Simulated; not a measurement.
# BaF6Cr, a composed functional: a self-consistent calculation at fixed positions

Program: an electronic-structure code (development build), plane waves with its own PAW datasets. The cell matches entry 1525278 of the Crystallography Open Database, at 0.991 times its volume per atom.

## Input

Lengths are in Å, energies in eV and positions fractional. Keys for the starting density, mixing and convergence are left out.

```yaml
crystal:
  lattice:
    - [3.652904, 2.109004, 2.371795]
    - [-3.652904, 2.109004, 2.371795]
    - [0.0, -4.218007, 2.371795]
  atoms:
    - { symbol: Ba, position: [0.5, 0.5, 0.5] }
    - { symbol: F, position: [0.26, 0.897, 0.26] }
    - { symbol: F, position: [0.26, 0.26, 0.897] }
    - { symbol: F, position: [0.897, 0.26, 0.26] }
    - { symbol: F, position: [0.74, 0.103, 0.74] }
    - { symbol: F, position: [0.103, 0.74, 0.74] }
    - { symbol: F, position: [0.74, 0.74, 0.103] }
    - { symbol: Cr, position: [0.0, 0.0, 0.0] }
kpoints:
  mp_grid: { grid: [4, 4, 4], shift: [0.0, 0.0, 0.0] }
magnetization:
  spin_polarized: false
scf:
  occupations: { method: gaussian, width: 0.0643 }
  lower_state_search: "off"
hamiltonian:
  pseudopotentials: { kind: paw }
  xc: { exchange: { rpbe: 0.53, pbe: 0.47 }, correlation: pbesol }
basis:
  ecutwfc: 420
```

## Result

- Free energy: -14222.3165 eV per cell, -1777.7896 eV per atom (its zero depends on the PAW datasets)
- Energy extrapolated to zero smearing: -14222.2888 eV per cell
- Valence electrons: 66
- k-points at the start of the run: 13
- Spin: not polarised

Electrons near each atom are the smooth valence density's integral over a sphere (radii in Å: Ba 1.40, F 0.96, Cr 1.40). The spheres may overlap, only waves up to 11 Å⁻¹ are summed, and the values aren't ionic charges.

| Atom | Electrons |
|---|---|
| Ba 1 | 7.32 |
| F 2 | 6.72 |
| F 3 | 6.72 |
| F 4 | 6.72 |
| F 5 | 6.72 |
| F 6 | 6.72 |
| F 7 | 6.72 |
| Cr 8 | 15.35 |

Long-wave Fourier components of the smooth valence density, as its integral over the cell times exp(-iG·r), in electrons:

| h k l | d, Å | Re | Im |
|---|---|---|---|
| 0 0 1 | 4.728 | 13.8 | 0.00 |
| 0 1 0 | 4.728 | 13.8 | 0.00 |
| 1 0 0 | 4.728 | 13.8 | 0.00 |
| 0 1 -1 | 3.653 | 11.2 | 0.00 |
| 1 0 -1 | 3.653 | 11.2 | 0.00 |
| 1 -1 0 | 3.653 | 11.2 | 0.00 |
| 0 1 1 | 3.101 | 14.2 | 0.00 |
| 1 0 1 | 3.101 | 14.2 | 0.00 |
| 1 1 0 | 3.101 | 14.2 | 0.00 |
| 1 1 -1 | 2.891 | 15.1 | 0.00 |
| 1 -1 1 | 2.891 | 15.1 | 0.00 |
| 1 -1 -1 | 2.891 | 15.1 | 0.00 |
| 1 1 1 | 2.372 | -18.7 | 0.00 |
| 0 0 2 | 2.364 | -6.34 | 0.00 |

This state isn't known to be the ground state.
